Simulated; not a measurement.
# Mg4Pt2Si2, a composed functional: a self-consistent calculation at fixed positions

Program: an electronic-structure code (development build), plane waves with its own PAW datasets. The cell is strained, with displaced atoms. It was generated, and needn't be a real material.

## Input

Lengths are in Å, energies in eV and positions fractional. Keys for the starting density, mixing and convergence are left out.

```yaml
crystal:
  lattice:
    - [2.068666, 3.756385, -0.096624]
    - [-2.190083, 3.826485, 0.024111]
    - [-0.242434, -0.084065, 8.595179]
  atoms:
    - { symbol: Mg, position: [0.351406, 0.333147, 0.578324] }
    - { symbol: Mg, position: [0.66117, 0.654619, 0.074677] }
    - { symbol: Mg, position: [0.341204, 0.328983, 0.924189] }
    - { symbol: Mg, position: [0.66639, 0.668149, 0.421549] }
    - { symbol: Pt, position: [0.336027, 0.330082, 0.248854] }
    - { symbol: Pt, position: [0.6719, 0.655946, 0.755473] }
    - { symbol: Si, position: [0.003198, 0.99877, 0.250128] }
    - { symbol: Si, position: [0.999152, 0.99029, 0.754929] }
kpoints:
  mp_grid: { grid: [5, 5, 2], shift: [0.5, 0.5, 0.0] }
magnetization:
  spin_polarized: false
scf:
  occupations: { method: fermi_dirac }
  lower_state_search: "off"
hamiltonian:
  pseudopotentials: { kind: paw }
  xc: { exchange: r2scan, correlation: pbe }
basis:
  ecutwfc: 500
```

## Result

- Free energy: -34058.0969 eV per cell, -4257.2621 eV per atom (its zero depends on the PAW datasets)
- Energy extrapolated to zero smearing: -34058.0718 eV per cell
- Valence electrons: 84
- k-points at the start of the run: 26
- Spin: not polarised

Electrons near each atom are the smooth valence density's integral over a sphere (radii in Å: Mg 1.40, Pt 1.40, Si 1.40). The spheres may overlap, only waves up to 11 Å⁻¹ are summed, and the values aren't ionic charges.

| Atom | Electrons |
|---|---|
| Mg 1 | 9.02 |
| Mg 2 | 9.05 |
| Mg 3 | 9.07 |
| Mg 4 | 9.02 |
| Pt 5 | 17.18 |
| Pt 6 | 17.19 |
| Si 7 | 3.44 |
| Si 8 | 3.44 |

Long-wave Fourier components of the smooth valence density, as the integral over the cell of the density times exp(-iG·r), in electrons:

| h k l | d, Å | Re | Im |
|---|---|---|---|
| 0 0 1 | 8.584 | 0.98 | 0.04 |
| 0 0 2 | 4.292 | -13.8 | 0.98 |
| 1 1 0 | 3.789 | -23.1 | -0.02 |
| 0 1 0 | 3.762 | -25.8 | -0.86 |
| 1 0 0 | 3.657 | -25.9 | 0.82 |
| 0 1 1 | 3.498 | -9.81 | -0.76 |
| 1 1 -1 | 3.493 | -9.06 | -1.45 |
| 1 1 1 | 3.440 | 8.66 | -0.44 |
| 1 0 -1 | 3.438 | 9.54 | -0.17 |
| 0 1 -1 | 3.396 | 8.14 | 0.57 |
| 1 0 1 | 3.295 | -9.21 | 0.09 |
| 0 1 2 | 2.887 | -0.24 | 0.53 |
| 1 1 -2 | 2.870 | 0.28 | 1.42 |
| 1 0 -2 | 2.868 | 0.80 | -0.13 |

This state isn't known to be the ground state.
